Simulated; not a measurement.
# IrMn3N, r2SCAN +U: a self-consistent calculation at fixed positions

Program: an electronic-structure code (development build), plane waves with its own PAW datasets. The cell is a slab in vacuum. It was generated, and needn't be a real material.

## Input

Lengths are in Å, energies in eV and positions fractional. Keys for the starting density, mixing and convergence are left out.

```yaml
crystal:
  lattice:
    - [5.601335, 0.0, 0.0]
    - [0.070988, 3.908977, 0.0]
    - [0.0, 0.0, 9.831223]
  atoms:
    - { symbol: Ir, position: [0.114611, 0.994988, 0.0674], spin: 1.0 }
    - { symbol: Mn, position: [0.866359, 0.524559, 0.203435], spin: 4.5 }
    - { symbol: Mn, position: [0.359321, 0.505786, 0.196112], spin: 4.5 }
    - { symbol: Mn, position: [0.62932, 0.011349, 0.073068], spin: 4.5 }
    - { symbol: "N", position: [0.630913, 0.481552, 0.066625] }
kpoints:
  mp_grid: { grid: [3, 5, 1], shift: [0.0, 0.0, 0.0] }
magnetization:
  spin_polarized: true
scf:
  occupations: { method: fermi_dirac }
hamiltonian:
  pseudopotentials: { kind: paw }
  xc: r2scan
  hubbard:
    projectors: all-electron-ortho-atomic
    sites: [{ species: Mn, l: d, u_eff: 6.37 }]
basis:
  ecutwfc: 500
```

## Result

- Free energy: -24036.9491 eV per cell, -4807.3898 eV per atom (its zero depends on the PAW datasets)
- Energy extrapolated to zero smearing: -24036.9164 eV per cell
- Valence electrons: 67
- k-points at the start of the run: 8
- Spin: collinear
- Total spin moment of the cell: about 5.2 μB

Electrons near each atom are the smooth valence density's integral over a sphere (radii in Å: Ir 1.40, Mn 1.40, N 1.02). The spheres may overlap, only waves up to 11 Å⁻¹ are summed, and the values aren't ionic charges. The spin moments are the program's own, from other spheres that don't overlap.

| Atom | Electrons | Spin moment, μB |
|---|---|---|
| Ir 1 | 15.88 | 0.13 |
| Mn 2 | 14.32 | 3.78 |
| Mn 3 | 14.18 | 3.92 |
| Mn 4 | 14.58 | -3.65 |
| N 5 | 5.07 | -0.04 |

Long-wave Fourier components of the smooth valence density, as its integral over the cell times exp(-iG·r), in electrons:

| h k l | d, Å | Re | Im |
|---|---|---|---|
| 0 0 1 | 9.831 | 41.0 | -42.2 |
| 1 0 0 | 5.600 | -0.67 | 2.84 |
| 0 0 2 | 4.916 | -0.69 | -39.1 |
| 1 0 1 | 4.866 | -0.02 | 2.55 |
| 1 0 -1 | 4.866 | -2.66 | 2.24 |
| 0 1 0 | 3.909 | -3.33 | 1.31 |
| 1 0 2 | 3.694 | 0.49 | 3.55 |
| 1 0 -2 | 3.694 | -3.55 | -0.11 |
| 0 1 1 | 3.632 | 11.7 | 12.8 |
| 0 1 -1 | 3.632 | 8.37 | -13.1 |
| 0 0 3 | 3.277 | -11.5 | -12.1 |
| 1 1 0 | 3.233 | 3.20 | 0.26 |
| 1 -1 0 | 3.178 | 2.76 | -3.53 |
| 1 1 1 | 3.071 | 4.75 | -0.40 |

This state isn't known to be the ground state.
